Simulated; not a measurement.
# O4Bi2K2, r2SCAN: a self-consistent calculation at fixed positions

Program: an electronic-structure code (development build), plane waves with its own PAW datasets. The cell is disordered. It was generated, and needn't be a real material.

## Input

Lengths are in Å, energies in eV and positions fractional. Keys for the starting density, mixing and convergence are left out.

```yaml
crystal:
  lattice:
    - [5.515548, -0.471642, 1.826143]
    - [0.066249, 4.025709, 1.190867]
    - [-0.421733, -3.406843, 6.477507]
  atoms:
    - { symbol: O, position: [0.534431, 0.350778, 0.330396] }
    - { symbol: O, position: [0.994943, 0.522894, 0.97515] }
    - { symbol: O, position: [0.686188, 0.735603, 0.376548] }
    - { symbol: O, position: [0.150586, 0.227007, 0.095801] }
    - { symbol: Bi, position: [0.175667, 0.77403, 0.225954] }
    - { symbol: Bi, position: [0.65896, 0.919107, 0.049402] }
    - { symbol: K, position: [0.935605, 0.525442, 0.612638] }
    - { symbol: K, position: [0.408224, 0.091796, 0.721045] }
kpoints:
  mp_grid: { grid: [3, 5, 3], shift: [0.5, 0.0, 0.0] }
magnetization:
  spin_polarized: false
scf:
  occupations: { method: fermi_dirac }
  lower_state_search: "off"
hamiltonian:
  pseudopotentials: { kind: paw }
  xc: r2scan
basis:
  ecutwfc: 500
```

## Result

- Free energy: -30173.2815 eV per cell, -3771.6602 eV per atom (its zero depends on the PAW datasets)
- Energy extrapolated to zero smearing: -30173.2093 eV per cell
- Valence electrons: 72
- k-points at the start of the run: 23
- Spin: not polarised

Electrons near each atom are the smooth valence density's integral over a sphere (radii in Å: O 0.95, Bi 1.40, K 1.40). The spheres may overlap, only waves up to 11 Å⁻¹ are summed, and the values aren't ionic charges.

| Atom | Electrons |
|---|---|
| O 1 | 5.37 |
| O 2 | 5.47 |
| O 3 | 5.37 |
| O 4 | 5.52 |
| Bi 5 | 12.69 |
| Bi 6 | 12.68 |
| K 7 | 7.87 |
| K 8 | 7.85 |

Long-wave Fourier components of the smooth valence density, as the integral over the cell of the density times exp(-iG·r), in electrons:

| h k l | d, Å | Re | Im |
|---|---|---|---|
| 0 0 1 | 6.921 | 10.6 | -15.6 |
| 1 0 0 | 5.610 | 0.73 | 0.26 |
| 1 0 1 | 5.082 | 0.06 | -0.99 |
| 0 1 0 | 4.104 | 1.64 | 9.21 |
| 0 1 -1 | 3.908 | -1.25 | 1.96 |
| 1 0 -1 | 3.876 | 6.26 | -2.61 |
| 0 0 2 | 3.461 | -1.50 | -9.25 |
| 1 1 0 | 3.449 | -19.6 | 3.73 |
| 1 0 2 | 3.382 | -0.58 | 6.60 |
| 1 -1 1 | 3.326 | 0.20 | 6.72 |
| 0 1 1 | 3.244 | 17.2 | -0.58 |
| 1 -1 0 | 3.191 | -8.30 | -5.68 |
| 1 1 -1 | 3.099 | -10.4 | 15.8 |
| 1 1 1 | 3.074 | -3.20 | -10.1 |

This state isn't known to be the ground state.
